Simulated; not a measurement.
# Ni2F4, a composed functional: a self-consistent calculation at fixed positions

Program: an electronic-structure code (development build), plane waves with its own PAW datasets. The cell is a known structure type with other elements put in, then strained and with its atoms displaced. It was generated, and needn't be a real material.

## Input

Lengths are in Å, energies in eV and positions fractional. Keys for the starting density, mixing and convergence are left out.

```yaml
crystal:
  lattice:
    - [4.518042, -0.020586, -0.016749]
    - [-0.020586, 4.406836, -0.057574]
    - [-0.011158, -0.038355, 2.944954]
  atoms:
    - { symbol: Ni, position: [0.02945, 0.0119, 0.99594], spin: 2.0 }
    - { symbol: Ni, position: [0.497632, 0.486535, 0.513095], spin: -2.0 }
    - { symbol: F, position: [0.282035, 0.341836, 0.988174] }
    - { symbol: F, position: [0.202876, 0.816953, 0.506312] }
    - { symbol: F, position: [0.707894, 0.684386, 0.960208] }
    - { symbol: F, position: [0.772315, 0.18074, 0.537176] }
kpoints:
  mp_grid: { grid: [4, 4, 6], shift: [0, 0, 0] }
magnetization:
  spin_polarized: true
scf:
  occupations: { method: fermi_dirac }
hamiltonian:
  pseudopotentials: { kind: paw }
  xc: { exchange: pbesol, correlation: pbesol, exx: { coeff: 0.418 } }
basis:
  ecutwfc: 420
```

## Result

- Free energy: -14859.1424 eV per cell, -2476.5237 eV per atom (its zero depends on the PAW datasets)
- Energy extrapolated to zero smearing: -14859.1424 eV per cell
- Valence electrons: 64
- k-points at the start of the run: 52
- Spin: collinear
- Total spin moment of the cell: about 0.0 μB

Electrons near each atom are the smooth valence density's integral over a sphere (radii in Å: Ni 1.38, F 0.96). The spheres may overlap, only waves up to 11 Å⁻¹ are summed, and the values aren't ionic charges. The spin moments are the program's own, from other spheres that don't overlap.

| Atom | Electrons | Spin moment, μB |
|---|---|---|
| Ni 1 | 18.16 | 1.74 |
| Ni 2 | 18.48 | -1.73 |
| F 3 | 6.90 | -0.03 |
| F 4 | 6.87 | 0.04 |
| F 5 | 6.85 | -0.04 |
| F 6 | 6.85 | 0.02 |

Long-wave Fourier components of the smooth valence density, as its integral over the cell times exp(-iG·r), in electrons:

| h k l | d, Å | Re | Im |
|---|---|---|---|
| 1 0 0 | 4.518 | -0.47 | -2.88 |
| 0 1 0 | 4.406 | -0.73 | -1.88 |
| 1 -1 0 | 3.169 | 29.2 | -1.88 |
| 1 1 0 | 3.139 | 29.4 | -0.81 |
| 0 0 1 | 2.944 | 0.00 | 4.70 |
| 0 1 -1 | 2.478 | 15.5 | 1.04 |
| 1 0 -1 | 2.475 | 21.5 | -1.44 |
| 1 0 1 | 2.458 | 18.1 | -3.16 |
| 0 1 1 | 2.419 | 15.7 | -0.59 |
| 2 0 0 | 2.259 | 6.06 | -5.63 |
| 0 2 0 | 2.203 | 11.8 | 0.95 |
| 1 1 -1 | 2.174 | -15.3 | -5.56 |
| 1 -1 1 | 2.171 | 14.8 | 2.69 |
| 1 -1 -1 | 2.143 | 15.2 | -0.52 |

This state isn't known to be the ground state.
